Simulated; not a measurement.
# Bi4Pb2CdS9, r2SCAN: a self-consistent calculation at fixed positions

Program: an electronic-structure code (development build), plane waves with its own PAW datasets. The cell is disordered. It was generated, and needn't be a real material.

## Input

Lengths are in Å, energies in eV and positions fractional. Keys for the starting density, mixing and convergence are left out.

```yaml
crystal:
  lattice:
    - [6.484453, -1.976853, 1.153645]
    - [5.340791, 6.030291, -0.656113]
    - [-1.133102, -0.190624, 8.361439]
  atoms:
    - { symbol: Bi, position: [0.215774, 0.111978, 0.787494] }
    - { symbol: Bi, position: [0.977361, 0.660974, 0.412568] }
    - { symbol: Bi, position: [0.507859, 0.465528, 0.351092] }
    - { symbol: Bi, position: [0.601448, 0.688441, 0.693356] }
    - { symbol: Pb, position: [0.569339, 0.053819, 0.41155] }
    - { symbol: Pb, position: [0.482859, 0.343793, 0.957429] }
    - { symbol: Cd, position: [0.95275, 0.275872, 0.499603] }
    - { symbol: S, position: [0.241211, 0.267227, 0.219892] }
    - { symbol: S, position: [0.301503, 0.411274, 0.64836] }
    - { symbol: S, position: [0.96659, 0.543017, 0.888772] }
    - { symbol: S, position: [0.884618, 0.333897, 0.07959] }
    - { symbol: S, position: [0.935139, 0.924639, 0.873677] }
    - { symbol: S, position: [0.255133, 0.878843, 0.451859] }
    - { symbol: S, position: [0.546213, 0.968268, 0.006943] }
    - { symbol: S, position: [0.639975, 0.701138, 0.174731] }
    - { symbol: S, position: [0.303569, 0.75614, 0.997828] }
kpoints:
  mp_grid: { grid: [3, 3, 3], shift: [0.0, 0.5, 0.5] }
magnetization:
  spin_polarized: false
scf:
  occupations: { method: cold, width: 0.2054 }
  lower_state_search: "off"
hamiltonian:
  pseudopotentials: { kind: paw }
  xc: r2scan
basis:
  ecutwfc: 500
```

## Result

- Free energy: -89900.3763 eV per cell, -5618.7735 eV per atom (its zero depends on the PAW datasets)
- Energy extrapolated to zero smearing: -89900.3699 eV per cell
- Valence electrons: 162
- k-points at the start of the run: 14
- Spin: not polarised

Electrons near each atom are the smooth valence density's integral over a sphere (radii in Å: Bi 1.40, Pb 1.40, Cd 1.40, S 1.32). The spheres may overlap, only waves up to 11 Å⁻¹ are summed, and the values aren't ionic charges.

| Atom | Electrons |
|---|---|
| Bi 1 | 12.61 |
| Bi 2 | 12.65 |
| Bi 3 | 12.69 |
| Bi 4 | 12.63 |
| Pb 5 | 11.86 |
| Pb 6 | 11.86 |
| Cd 7 | 18.56 |
| S 8 | 5.13 |
| S 9 | 5.13 |
| S 10 | 4.97 |
| S 11 | 5.06 |
| S 12 | 4.96 |
| S 13 | 5.10 |
| S 14 | 5.06 |
| S 15 | 5.05 |
| S 16 | 5.00 |

Long-wave Fourier components of the smooth valence density, as its integral over the cell times exp(-iG·r), in electrons:

| h k l | d, Å | Re | Im |
|---|---|---|---|
| 0 0 1 | 8.220 | -19.9 | 1.68 |
| 0 1 0 | 7.239 | -13.4 | -14.2 |
| 1 0 0 | 6.262 | -10.4 | -1.32 |
| 0 1 -1 | 6.154 | 5.89 | -6.50 |
| 1 1 0 | 6.149 | -11.7 | -15.5 |
| 1 0 1 | 5.333 | -5.25 | -2.65 |
| 1 1 -1 | 5.069 | -12.1 | 13.1 |
| 0 1 1 | 4.917 | 3.27 | 11.0 |
| 1 1 1 | 4.790 | 18.5 | 5.15 |
| 1 0 -1 | 4.691 | -22.5 | -11.9 |
| 0 0 2 | 4.110 | 19.8 | 28.5 |
| 1 -1 0 | 3.993 | 9.33 | -1.24 |
| 0 1 -2 | 3.974 | -3.40 | -17.2 |
| 1 -1 1 | 3.925 | 7.97 | 4.01 |

This state isn't known to be the ground state.
